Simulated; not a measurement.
# Sn4S8N8C8, r2SCAN: a self-consistent calculation at fixed positions

Program: an electronic-structure code (development build), plane waves with its own PAW datasets. The cell is a slab in vacuum. It was generated, and needn't be a real material.

## Input

Lengths are in Å, energies in eV and positions fractional. Keys for the starting density, mixing and convergence are left out.

```yaml
crystal:
  lattice:
    - [7.45889, 0.0, 0.0]
    - [-2.363306, -10.184479, 0.0]
    - [0.0, 0.0, 24.30665378]
  atoms:
    - { symbol: Sn, position: [0.789441, 0.232789, 0.48953325] }
    - { symbol: Sn, position: [0.359205, 0.230673, 0.64927009] }
    - { symbol: Sn, position: [0.423105, 0.74966, 0.48854633] }
    - { symbol: Sn, position: [0.997383, 0.743568, 0.65030152] }
    - { symbol: S, position: [0.837557, 0.098268, 0.34969849] }
    - { symbol: S, position: [0.412638, 0.088843, 0.51069646] }
    - { symbol: S, position: [0.79835, 0.899337, 0.47037072] }
    - { symbol: S, position: [0.37585, 0.891934, 0.63084383] }
    - { symbol: S, position: [0.025981, 0.61728, 0.43473156] }
    - { symbol: S, position: [0.609067, 0.615394, 0.59605284] }
    - { symbol: S, position: [0.599123, 0.370304, 0.38374535] }
    - { symbol: S, position: [0.178771, 0.364114, 0.54367067] }
    - { symbol: "N", position: [0.206802, 0.147192, 0.41724706] }
    - { symbol: "N", position: [0.782363, 0.143961, 0.57748586] }
    - { symbol: "N", position: [0.42295, 0.845627, 0.40203222] }
    - { symbol: "N", position: [0.002631, 0.841766, 0.56244773] }
    - { symbol: "N", position: [0.121871, 0.40422, 0.377975] }
    - { symbol: "N", position: [0.701001, 0.39672, 0.53873475] }
    - { symbol: "N", position: [0.514217, 0.591278, 0.44109747] }
    - { symbol: "N", position: [0.084625, 0.583818, 0.6019711] }
    - { symbol: C, position: [0.296573, 0.123051, 0.45511989] }
    - { symbol: C, position: [0.871797, 0.117115, 0.61506746] }
    - { symbol: C, position: [0.340653, 0.871117, 0.36484592] }
    - { symbol: C, position: [0.914907, 0.861194, 0.52457817] }
    - { symbol: C, position: [0.085763, 0.496884, 0.40123509] }
    - { symbol: C, position: [0.664274, 0.489413, 0.56162442] }
    - { symbol: C, position: [0.541565, 0.497937, 0.41842574] }
    - { symbol: C, position: [0.124696, 0.492008, 0.57803954] }
kpoints:
  mp_grid: { grid: [3, 2, 1], shift: [0.5, 0.5, 0.0] }
magnetization:
  spin_polarized: false
scf:
  occupations: { method: gaussian, width: 0.0891 }
  lower_state_search: "off"
hamiltonian:
  pseudopotentials: { kind: paw }
  xc: r2scan
efield:
  axis: 3
  dipole_correction: true
basis:
  ecutwfc: 500
```

## Result

- Free energy: -36473.0976 eV per cell, -1302.6106 eV per atom (its zero depends on the PAW datasets)
- Energy extrapolated to zero smearing: -36473.0234 eV per cell
- Valence electrons: 176
- k-points at the start of the run: 3
- Spin: not polarised

Electrons near each atom are the smooth valence density's integral over a sphere (radii in Å: Sn 1.40, S 1.32, N 1.02, C 1.06). The spheres may overlap, only waves up to 11 Å⁻¹ are summed, and the values aren't ionic charges.

| Atom | Electrons |
|---|---|
| Sn 1 | 11.90 |
| Sn 2 | 11.72 |
| Sn 3 | 11.92 |
| Sn 4 | 11.93 |
| S 5 | 4.66 |
| S 6 | 5.49 |
| S 7 | 5.50 |
| S 8 | 4.93 |
| S 9 | 5.50 |
| S 10 | 5.51 |
| S 11 | 5.37 |
| S 12 | 5.44 |
| N 13 | 5.12 |
| N 14 | 5.26 |
| N 15 | 5.36 |
| N 16 | 5.32 |
| N 17 | 5.11 |
| N 18 | 5.27 |
| N 19 | 5.34 |
| N 20 | 5.24 |
| C 21 | 4.68 |
| C 22 | 4.30 |
| C 23 | 4.43 |
| C 24 | 4.76 |
| C 25 | 4.72 |
| C 26 | 4.64 |
| C 27 | 4.67 |
| C 28 | 4.55 |

Long-wave Fourier components of the smooth valence density, as its integral over the cell times exp(-iG·r), in electrons:

| h k l | d, Å | Re | Im |
|---|---|---|---|
| 0 0 1 | 24.307 | -145 | 13.8 |
| 0 0 2 | 12.153 | 73.2 | -14.7 |
| 0 1 0 | 10.184 | -4.30 | -0.07 |
| 0 1 1 | 9.393 | -0.22 | 1.33 |
| 0 1 -1 | 9.393 | 10.0 | -1.27 |
| 0 0 3 | 8.102 | -5.36 | 2.09 |
| 0 1 2 | 7.806 | 0.58 | -1.72 |
| 0 1 -2 | 7.806 | -10.1 | 1.60 |
| 1 0 0 | 7.266 | -1.12 | -4.81 |
| 1 0 1 | 6.962 | 5.84 | 7.87 |
| 1 0 -1 | 6.962 | 0.48 | -7.23 |
| 1 -1 0 | 6.671 | -11.3 | -4.23 |
| 1 -1 1 | 6.433 | 30.0 | 4.59 |
| 1 -1 -1 | 6.433 | -8.36 | -6.86 |

This state isn't known to be the ground state.
